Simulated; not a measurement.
# K2Fe4S6, a composed functional: a self-consistent calculation at fixed positions

Program: an electronic-structure code (development build), plane waves with its own PAW datasets. The cell matches entry 9013453 of the Crystallography Open Database, at 1.018 times its volume per atom.

## Input

Lengths are in Å, energies in eV and positions fractional. Keys for the starting density, mixing and convergence are left out.

```yaml
crystal:
  lattice:
    - [4.54772935, 5.54781233, 0.0]
    - [4.54772935, -5.54781233, 0.0]
    - [0.0, 0.0, -5.45004231]
  atoms:
    - { symbol: K, position: [0.6744, 0.3256, 0.75] }
    - { symbol: K, position: [0.3256, 0.6744, 0.25] }
    - { symbol: Fe, position: [0.8488, 0.8488, 0.0] }
    - { symbol: Fe, position: [0.1512, 0.1512, 0.5] }
    - { symbol: Fe, position: [0.1512, 0.1512, 0.0] }
    - { symbol: Fe, position: [0.8488, 0.8488, 0.5] }
    - { symbol: S, position: [0.1159, 0.8841, 0.75] }
    - { symbol: S, position: [0.8841, 0.1159, 0.25] }
    - { symbol: S, position: [0.6007, 0.8303, 0.75] }
    - { symbol: S, position: [0.3993, 0.1697, 0.25] }
    - { symbol: S, position: [0.8303, 0.6007, 0.25] }
    - { symbol: S, position: [0.1697, 0.3993, 0.75] }
kpoints:
  mp_grid: { grid: [3, 3, 4], shift: [0.0, 0.0, 0.0] }
magnetization:
  spin_polarized: false
scf:
  occupations: { method: fermi_dirac }
  lower_state_search: "off"
hamiltonian:
  pseudopotentials: { kind: paw }
  xc: { exchange: { slater: 0.48, b88: 0.52 }, correlation: lyp }
basis:
  ecutwfc: 420
```

## Result

- Free energy: -26087.6520 eV per cell, -2173.9710 eV per atom (its zero depends on the PAW datasets)
- Energy extrapolated to zero smearing: -26087.4888 eV per cell
- Valence electrons: 118
- k-points at the start of the run: 12
- Spin: not polarised

Electrons near each atom are the smooth valence density's integral over a sphere (radii in Å: K 1.40, Fe 1.40, S 1.32). The spheres may overlap, only waves up to 11 Å⁻¹ are summed, and the values aren't ionic charges.

| Atom | Electrons |
|---|---|
| K 1 | 7.79 |
| K 2 | 7.79 |
| Fe 3 | 15.95 |
| Fe 4 | 15.95 |
| Fe 5 | 15.95 |
| Fe 6 | 15.95 |
| S 7 | 5.38 |
| S 8 | 5.38 |
| S 9 | 5.30 |
| S 10 | 5.30 |
| S 11 | 5.30 |
| S 12 | 5.30 |

Long-wave Fourier components of the smooth valence density, as its integral over the cell times exp(-iG·r), in electrons:

| h k l | d, Å | Re | Im |
|---|---|---|---|
| 0 1 0 | 7.034 | 31.8 | 0.00 |
| 1 0 0 | 7.034 | 31.8 | 0.00 |
| 1 -1 0 | 5.548 | 52.2 | 0.00 |
| 1 1 0 | 4.548 | -11.4 | 0.00 |
| 0 1 1 | 4.308 | 3.88 | 0.00 |
| 0 1 -1 | 4.308 | -3.88 | 0.00 |
| 1 0 1 | 4.308 | -3.88 | 0.00 |
| 1 0 -1 | 4.308 | 3.88 | 0.00 |
| 1 -1 1 | 3.888 | 2.51 | 0.00 |
| 1 -1 -1 | 3.888 | -2.51 | 0.00 |
| 0 2 0 | 3.517 | -23.4 | 0.00 |
| 2 0 0 | 3.517 | -23.4 | 0.00 |
| 1 -2 0 | 3.426 | 37.3 | 0.00 |
| 2 -1 0 | 3.426 | 37.3 | 0.00 |

This state isn't known to be the ground state.
